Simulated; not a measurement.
# Cs2W2Zn2Te6, r2SCAN: a self-consistent calculation at fixed positions

Program: an electronic-structure code (development build), plane waves with its own PAW datasets. The cell is a known structure type with other elements put in, then strained and with its atoms displaced. It was generated, and needn't be a real material.

## Input

Lengths are in Å, energies in eV and positions fractional. Keys for the starting density, mixing and convergence are left out.

```yaml
crystal:
  lattice:
    - [4.162032, -0.05162, 0.027613]
    - [2.18024, -7.931775, 0.026445]
    - [-0.073148, 0.017417, -11.146028]
  atoms:
    - { symbol: Cs, position: [0.730725, 0.508716, 0.759456] }
    - { symbol: Cs, position: [0.259143, 0.492531, 0.234721] }
    - { symbol: W, position: [0.004557, 0.024981, 0.973364] }
    - { symbol: W, position: [0.95451, 0.014977, 0.499363] }
    - { symbol: Zn, position: [0.424784, 0.078545, 0.760286] }
    - { symbol: Zn, position: [0.553559, 0.909853, 0.25183] }
    - { symbol: Te, position: [0.396264, 0.238897, 0.930218] }
    - { symbol: Te, position: [0.561295, 0.747072, 0.439036] }
    - { symbol: Te, position: [0.572126, 0.735092, 0.035251] }
    - { symbol: Te, position: [0.375241, 0.244008, 0.557225] }
    - { symbol: Te, position: [0.121676, 0.879779, 0.741353] }
    - { symbol: Te, position: [0.879548, 0.139034, 0.2699] }
kpoints:
  mp_grid: { grid: [5, 3, 2], shift: [0.5, 0.0, 0.5] }
magnetization:
  spin_polarized: false
scf:
  occupations: { method: fermi_dirac, width: 0.027 }
  lower_state_search: "off"
hamiltonian:
  pseudopotentials: { kind: paw }
  xc: r2scan
basis:
  ecutwfc: 500
```

## Result

- Free energy: -80786.0298 eV per cell, -6732.1691 eV per atom (its zero depends on the PAW datasets)
- Energy extrapolated to zero smearing: -80786.0168 eV per cell
- Valence electrons: 166
- k-points at the start of the run: 15
- Spin: not polarised

Electrons near each atom are the smooth valence density's integral over a sphere (radii in Å: Cs 1.40, W 1.40, Zn 1.40, Te 1.40). The spheres may overlap, only waves up to 11 Å⁻¹ are summed, and the values aren't ionic charges.

| Atom | Electrons |
|---|---|
| Cs 1 | 6.72 |
| Cs 2 | 6.72 |
| W 3 | 12.11 |
| W 4 | 12.11 |
| Zn 5 | 11.72 |
| Zn 6 | 11.22 |
| Te 7 | 14.37 |
| Te 8 | 14.20 |
| Te 9 | 14.14 |
| Te 10 | 14.22 |
| Te 11 | 14.30 |
| Te 12 | 14.22 |

Long-wave Fourier components of the smooth valence density, as its integral over the cell times exp(-iG·r), in electrons:

| h k l | d, Å | Re | Im |
|---|---|---|---|
| 0 0 1 | 11.145 | -0.77 | 5.02 |
| 0 1 0 | 7.904 | 49.5 | -3.52 |
| 0 1 -1 | 6.456 | -12.7 | -3.72 |
| 0 1 1 | 6.439 | 6.42 | 5.33 |
| 0 0 2 | 5.573 | 2.88 | 11.9 |
| 0 1 -2 | 4.561 | -6.18 | -6.37 |
| 0 1 2 | 4.548 | -1.68 | 7.34 |
| 1 1 0 | 4.049 | -1.12 | -8.59 |
| 1 0 0 | 3.999 | -21.6 | -4.61 |
| 0 2 0 | 3.952 | -10.7 | -9.05 |
| 1 1 -1 | 3.822 | 5.29 | -1.10 |
| 1 1 1 | 3.789 | -8.83 | -5.17 |
| 1 0 -1 | 3.779 | -25.1 | -3.03 |
| 1 0 1 | 3.750 | 19.9 | -0.43 |

This state isn't known to be the ground state.
